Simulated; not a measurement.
# FeO4In2, PBE +U with spin-orbit coupling: a self-consistent calculation at fixed positions

Program: an electronic-structure code (development build), plane waves with its own PAW datasets. The cell is a known structure type with other elements put in, at an estimated volume. It was generated, and needn't be a real material.

## Input

Lengths are in Å, energies in eV and positions fractional. Keys for the starting density, mixing and convergence are left out.

```yaml
crystal:
  lattice:
    - [0.0, 3.998463, 0.0]
    - [3.998463, 0.0, 0.0]
    - [1.999231, 1.999231, -6.103289]
  atoms:
    - { symbol: Fe, position: [0.0, 0.0, 0.0], spin: 4, spin_axis: [0.29722, 0.29722, -0.90737] }
    - { symbol: O, position: [0.5, 0.0, 0.0] }
    - { symbol: O, position: [0.0, 0.5, 0.0] }
    - { symbol: In, position: [0.3529, 0.3529, 0.2942] }
    - { symbol: In, position: [0.6471, 0.6471, 0.7058] }
    - { symbol: O, position: [0.75, 0.25, 0.5] }
    - { symbol: O, position: [0.25, 0.75, 0.5] }
kpoints:
  mp_grid: { grid: [5, 5, 3], shift: [0.0, 0.0, 0.5] }
magnetization:
  noncollinear: true
  spin_orbit: true
scf:
  occupations: { method: methfessel_paxton, width: 0.1309 }
hamiltonian:
  pseudopotentials: { kind: paw_fr }
  xc: pbe
  hubbard:
    projectors: all-electron-ortho-atomic
    sites: [{ species: Fe, l: d, u_eff: 4.02 }]
basis:
  ecutwfc: 420
```

## Result

- Free energy: -17945.8286 eV per cell, -2563.6898 eV per atom (its zero depends on the PAW datasets)
- Energy extrapolated to zero smearing: -17945.8289 eV per cell
- Valence electrons: 66
- k-points at the start of the run: 24
- Spin: spinor wavefunctions
- Total spin moment of the cell: about (2.7, 2.7, 0.0) μB

Electrons near each atom are the smooth valence density's integral over a sphere (radii in Å: Fe 1.40, O 0.95, In 1.40). The spheres may overlap, only waves up to 11 Å⁻¹ are summed, and the values aren't ionic charges. The spin moments are the program's own, under a smooth weight round each atom that overlaps its neighbours', so an atom can show some of a neighbour's spin and they needn't add up to the total.

| Atom | Electrons | Spin moment (x, y, z), μB |
|---|---|---|
| Fe 1 | 15.58 | 2.41, 2.41, -0.04 |
| O 2 | 5.61 | 0.24, 0.24, 0.00 |
| O 3 | 5.61 | 0.24, 0.24, 0.00 |
| In 4 | 11.14 | 0.00, 0.00, 0.00 |
| In 5 | 11.14 | 0.00, 0.00, 0.00 |
| O 6 | 5.53 | 0.00, 0.00, 0.00 |
| O 7 | 5.53 | 0.00, 0.00, 0.00 |

Eigenvalues of the Hubbard occupation matrices (spin and orbital together):

- Fe 1 3d: 0.04 0.04 0.07 0.19 0.93 0.94 0.97 1.00 1.00 1.00

Long-wave Fourier components of the smooth valence density, as its integral over the cell times exp(-iG·r), in electrons:

| h k l | d, Å | Re | Im |
|---|---|---|---|
| 0 0 1 | 6.103 | 8.24 | 0.00 |
| 0 1 0 | 3.800 | 1.89 | 0.00 |
| 1 0 0 | 3.800 | 1.89 | 0.00 |
| 0 1 1 | 3.800 | 1.89 | 0.00 |
| 1 0 1 | 3.800 | 1.89 | 0.00 |
| 0 0 2 | 3.052 | 16.6 | 0.00 |
| 0 1 -1 | 2.852 | 24.3 | 0.00 |
| 1 0 -1 | 2.852 | 24.3 | 0.00 |
| 0 1 2 | 2.852 | 24.3 | 0.00 |
| 1 0 2 | 2.852 | 24.3 | 0.00 |
| 1 -1 0 | 2.827 | 7.87 | 0.00 |
| 1 1 1 | 2.827 | 7.87 | 0.00 |
| 1 1 0 | 2.565 | 6.72 | 0.00 |
| 1 -1 1 | 2.565 | 6.72 | 0.00 |

This state isn't known to be the ground state.
